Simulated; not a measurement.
# Yb2Pt6, a composed functional: a self-consistent calculation at fixed positions

Program: an electronic-structure code (development build), plane waves with its own PAW datasets. The cell matches entry 1522642 of the Crystallography Open Database, at 1.022 times its volume per atom.

## Input

Lengths are in Å, energies in eV and positions fractional. Keys for the starting density, mixing and convergence are left out.

```yaml
crystal:
  lattice:
    - [4.11060816, 0.0, 0.0]
    - [0.0, 8.22121631, 0.0]
    - [0.0, 0.0, 4.11060816]
  atoms:
    - { symbol: Yb, position: [0.0, 0.0, 0.0] }
    - { symbol: Yb, position: [0.0, 0.5, 0.0] }
    - { symbol: Pt, position: [0.0, 0.25, 0.5] }
    - { symbol: Pt, position: [0.0, 0.75, 0.5] }
    - { symbol: Pt, position: [0.5, 0.0, 0.5] }
    - { symbol: Pt, position: [0.5, 0.5, 0.5] }
    - { symbol: Pt, position: [0.5, 0.25, 0.0] }
    - { symbol: Pt, position: [0.5, 0.75, 0.0] }
kpoints:
  mp_grid: { grid: [5, 3, 5], shift: [0.0, 0.5, 0.0] }
magnetization:
  spin_polarized: true
scf:
  occupations: { method: gaussian, width: 0.0406 }
hamiltonian:
  pseudopotentials: { kind: paw }
  xc: { exchange: { b88: 0.56, rpw86: 0.44 }, correlation: pbesol }
basis:
  ecutwfc: 420
```

## Result

- Free energy: -103295.7912 eV per cell, -12911.9739 eV per atom (its zero depends on the PAW datasets)
- Energy extrapolated to zero smearing: -103295.7795 eV per cell
- Valence electrons: 156
- k-points at the start of the run: 12
- Spin: collinear
- Total spin moment of the cell: about -1.3 μB

Electrons near each atom are the smooth valence density's integral over a sphere (radii in Å: Yb 1.40, Pt 1.40). The spheres may overlap, only waves up to 11 Å⁻¹ are summed, and the values aren't ionic charges. The spin moments are the program's own, from other spheres that don't overlap.

| Atom | Electrons | Spin moment, μB |
|---|---|---|
| Yb 1 | 22.28 | -0.51 |
| Yb 2 | 22.28 | -0.51 |
| Pt 3 | 16.99 | -0.05 |
| Pt 4 | 16.99 | -0.05 |
| Pt 5 | 16.98 | -0.04 |
| Pt 6 | 16.98 | -0.04 |
| Pt 7 | 16.99 | -0.05 |
| Pt 8 | 16.99 | -0.05 |

Long-wave Fourier components of the smooth valence density, as its integral over the cell times exp(-iG·r), in electrons:

| h k l | d, Å | Re | Im |
|---|---|---|---|
| 0 0 1 | 4.111 | 11.1 | 0.00 |
| 1 0 0 | 4.111 | 11.1 | 0.00 |
| 0 2 0 | 4.111 | 11.1 | 0.00 |
| 1 0 1 | 2.907 | 11.1 | 0.00 |
| 1 0 -1 | 2.907 | 11.1 | 0.00 |
| 0 2 1 | 2.907 | 11.1 | 0.00 |
| 0 2 -1 | 2.907 | 11.1 | 0.00 |
| 1 2 0 | 2.907 | 11.1 | 0.00 |
| 1 -2 0 | 2.907 | 11.1 | 0.00 |
| 1 2 1 | 2.373 | 77.6 | 0.00 |
| 1 2 -1 | 2.373 | 77.6 | 0.00 |
| 1 -2 1 | 2.373 | 77.6 | 0.00 |
| 1 -2 -1 | 2.373 | 77.6 | 0.00 |
| 0 0 2 | 2.055 | 64.4 | 0.00 |

This state isn't known to be the ground state.
